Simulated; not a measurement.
# Sn2Zr2S2, r2SCAN: a self-consistent calculation at fixed positions

Program: an electronic-structure code (development build), plane waves with its own PAW datasets. The cell is a known structure type with other elements put in, then strained and with its atoms displaced. It was generated, and needn't be a real material.

## Input

Lengths are in Å, energies in eV and positions fractional. Keys for the starting density, mixing and convergence are left out.

```yaml
crystal:
  lattice:
    - [3.709491, -0.005739, 0.005162]
    - [-0.005739, 3.693881, 0.013028]
    - [0.01144, 0.02887, 8.193189]
  atoms:
    - { symbol: Sn, position: [0.998471, 0.003705, 0.007224] }
    - { symbol: Sn, position: [0.493016, 0.511175, 0.00318] }
    - { symbol: Zr, position: [0.013087, 0.493672, 0.277146] }
    - { symbol: Zr, position: [0.485129, 0.989652, 0.721331] }
    - { symbol: S, position: [0.994343, 0.49703, 0.621039] }
    - { symbol: S, position: [0.504992, 0.015168, 0.37946] }
kpoints:
  mp_grid: { grid: [5, 5, 3], shift: [0.5, 0.0, 0.0] }
magnetization:
  spin_polarized: false
scf:
  occupations: { method: fermi_dirac }
  lower_state_search: "off"
hamiltonian:
  pseudopotentials: { kind: paw }
  xc: r2scan
basis:
  ecutwfc: 500
```

## Result

- Free energy: -22284.2060 eV per cell, -3714.0343 eV per atom (its zero depends on the PAW datasets)
- Energy extrapolated to zero smearing: -22284.1964 eV per cell
- Valence electrons: 64
- k-points at the start of the run: 38
- Spin: not polarised

Electrons near each atom are the smooth valence density's integral over a sphere (radii in Å: Sn 1.40, Zr 1.40, S 1.32). The spheres may overlap, only waves up to 11 Å⁻¹ are summed, and the values aren't ionic charges.

| Atom | Electrons |
|---|---|
| Sn 1 | 12.89 |
| Sn 2 | 12.89 |
| Zr 3 | 10.04 |
| Zr 4 | 9.98 |
| S 5 | 5.44 |
| S 6 | 5.45 |

Long-wave Fourier components of the smooth valence density, as its integral over the cell times exp(-iG·r), in electrons:

| h k l | d, Å | Re | Im |
|---|---|---|---|
| 0 0 1 | 8.193 | 14.1 | -0.85 |
| 0 0 2 | 4.096 | 5.91 | -1.47 |
| 1 0 0 | 3.709 | 0.04 | -1.39 |
| 0 1 0 | 3.694 | -0.02 | 0.23 |
| 1 0 1 | 3.383 | 0.13 | -9.28 |
| 0 1 1 | 3.376 | -0.92 | 9.24 |
| 1 0 -1 | 3.376 | 0.02 | 8.72 |
| 0 1 -1 | 3.358 | 0.82 | -7.87 |
| 1 0 2 | 2.753 | -0.12 | -0.78 |
| 0 1 2 | 2.753 | 0.43 | 0.85 |
| 1 0 -2 | 2.746 | -0.06 | 2.03 |
| 0 1 -2 | 2.734 | -0.31 | -0.38 |
| 0 0 3 | 2.731 | 22.7 | -1.40 |
| 1 -1 0 | 2.622 | 0.51 | 1.37 |

This state isn't known to be the ground state.
